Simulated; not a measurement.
# Co2N7La2, r2SCAN with spin-orbit coupling: a self-consistent calculation at fixed positions

Program: an electronic-structure code (development build), plane waves with its own PAW datasets. The cell is a crystal's, with a point defect. It was generated, and needn't be a real material.

## Input

Lengths are in Å, energies in eV and positions fractional. Keys for the starting density, mixing and convergence are left out.

```yaml
crystal:
  lattice:
    - [-0.019155, 5.196924, 0.064409]
    - [5.209792, -0.019155, -0.17146]
    - [2.780525, 2.519312, -5.916919]
  atoms:
    - { symbol: Co, position: [0.002109, 0.990839, 0.007761] }
    - { symbol: Co, position: [0.75112, 0.257223, 0.482642] }
    - { symbol: "N", position: [0.252939, 0.345632, 0.816538] }
    - { symbol: "N", position: [0.080758, 0.177947, 0.302823] }
    - { symbol: "N", position: [0.916091, 0.844493, 0.832501] }
    - { symbol: "N", position: [0.620526, 0.520647, 0.31931] }
    - { symbol: "N", position: [0.692541, 0.069779, 0.181154] }
    - { symbol: "N", position: [0.843263, 0.445741, 0.636865] }
    - { symbol: "N", position: [0.117802, 0.737241, 0.184458] }
    - { symbol: La, position: [0.54677, 0.477533, 0.004016] }
    - { symbol: La, position: [0.287018, 0.733935, 0.483167] }
kpoints:
  mp_grid: { grid: [4, 4, 3], shift: [0.5, 0.0, 0.5] }
magnetization:
  noncollinear: true
  spin_orbit: true
scf:
  occupations: { method: fermi_dirac, width: 0.0806 }
hamiltonian:
  pseudopotentials: { kind: paw_fr }
  xc: r2scan
basis:
  ecutwfc: 500
```

## Result

- Free energy: -25446.8608 eV per cell, -2313.3510 eV per atom (its zero depends on the PAW datasets)
- Energy extrapolated to zero smearing: -25446.7500 eV per cell
- Valence electrons: 91
- k-points at the start of the run: 24
- Spin: spinor wavefunctions, with every site's spin moment under 0.01 μB

Electrons near each atom are the smooth valence density's integral over a sphere (radii in Å: Co 1.39, N 1.02, La 1.40). The spheres may overlap, only waves up to 11 Å⁻¹ are summed, and the values aren't ionic charges.

| Atom | Electrons |
|---|---|
| Co 1 | 17.99 |
| Co 2 | 17.31 |
| N 3 | 4.63 |
| N 4 | 4.54 |
| N 5 | 4.65 |
| N 6 | 4.84 |
| N 7 | 4.78 |
| N 8 | 4.59 |
| N 9 | 4.73 |
| La 10 | 8.39 |
| La 11 | 8.43 |

Long-wave Fourier components of the smooth valence density, as its integral over the cell times exp(-iG·r), in electrons:

| h k l | d, Å | Re | Im |
|---|---|---|---|
| 0 0 1 | 5.853 | 1.57 | -8.63 |
| 0 1 1 | 4.871 | 14.2 | 5.88 |
| 1 0 0 | 4.792 | 14.9 | 13.2 |
| 1 0 1 | 4.707 | 12.4 | -6.63 |
| 0 1 0 | 4.644 | 3.43 | -10.2 |
| 1 -1 0 | 3.688 | 4.12 | -3.92 |
| 1 1 1 | 3.665 | -3.30 | 1.22 |
| 0 1 2 | 3.222 | 10.4 | -8.17 |
| 1 -1 -1 | 3.212 | 32.9 | -5.95 |
| 1 0 -1 | 3.156 | 8.24 | -11.7 |
| 1 1 2 | 3.147 | 33.9 | -2.71 |
| 1 0 2 | 3.085 | 6.19 | 7.96 |
| 1 1 0 | 3.067 | 34.3 | 0.97 |
| 1 -1 1 | 3.035 | 34.0 | 1.91 |

A later search on this cell and these settings reached a state 71 meV per atom lower, so the state above isn't the ground state.
